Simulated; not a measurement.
# Si2Ge6, PBE: a self-consistent calculation at fixed positions

Program: an electronic-structure code (development build), plane waves with its own PAW datasets. The cell is a known structure type with other elements put in, then strained and with its atoms displaced. It was generated, and needn't be a real material.

## Input

Lengths are in Å, energies in eV and positions fractional. Keys for the starting density, mixing and convergence are left out.

```yaml
crystal:
  lattice:
    - [3.820689, 0.005833, -0.070304]
    - [1.895393, -9.645754, -0.042972]
    - [0.068165, -0.002958, -3.690192]
  atoms:
    - { symbol: Si, position: [0.425014, 0.175623, 0.786966] }
    - { symbol: Si, position: [0.594525, 0.822281, 0.297036] }
    - { symbol: Ge, position: [0.00677, 0.927133, 0.705606] }
    - { symbol: Ge, position: [0.948443, 0.086905, 0.256234] }
    - { symbol: Ge, position: [0.839152, 0.383134, 0.714578] }
    - { symbol: Ge, position: [0.231964, 0.6006, 0.180856] }
    - { symbol: Ge, position: [0.68749, 0.62092, 0.744928] }
    - { symbol: Ge, position: [0.351451, 0.374003, 0.309387] }
kpoints:
  mp_grid: { grid: [5, 2, 5], shift: [0.0, 0.0, 0.5] }
magnetization:
  spin_polarized: false
scf:
  occupations: { method: fermi_dirac }
  lower_state_search: "off"
hamiltonian:
  pseudopotentials: { kind: paw }
  xc: pbe
basis:
  ecutwfc: 420
```

## Result

- Free energy: -27036.1858 eV per cell, -3379.5232 eV per atom (its zero depends on the PAW datasets)
- Energy extrapolated to zero smearing: -27036.1240 eV per cell
- Valence electrons: 92
- k-points at the start of the run: 26
- Spin: not polarised

Electrons near each atom are the smooth valence density's integral over a sphere (radii in Å: Si 1.40, Ge 1.40). The spheres may overlap, only waves up to 11 Å⁻¹ are summed, and the values aren't ionic charges.

| Atom | Electrons |
|---|---|
| Si 1 | 3.19 |
| Si 2 | 3.15 |
| Ge 3 | 13.09 |
| Ge 4 | 13.05 |
| Ge 5 | 13.20 |
| Ge 6 | 13.19 |
| Ge 7 | 13.23 |
| Ge 8 | 13.33 |

Long-wave Fourier components of the smooth valence density, as its integral over the cell times exp(-iG·r), in electrons:

| h k l | d, Å | Re | Im |
|---|---|---|---|
| 0 1 0 | 9.649 | -13.2 | -2.37 |
| 0 2 0 | 4.824 | 15.0 | -0.64 |
| 1 0 0 | 3.748 | 14.5 | 2.87 |
| 1 1 0 | 3.744 | 19.2 | 1.46 |
| 0 0 1 | 3.688 | -5.58 | 1.09 |
| 0 1 1 | 3.447 | -10.9 | 4.31 |
| 0 1 -1 | 3.443 | 7.11 | 5.36 |
| 1 -1 0 | 3.288 | 18.3 | 4.86 |
| 1 2 0 | 3.279 | 14.2 | 1.24 |
| 0 3 0 | 3.216 | 21.7 | 1.85 |
| 0 2 1 | 2.933 | -14.0 | -11.1 |
| 0 2 -1 | 2.928 | 12.6 | -11.4 |
| 1 -2 0 | 2.719 | 9.29 | -1.88 |
| 1 3 0 | 2.710 | 6.21 | 0.03 |

This state isn't known to be the ground state.
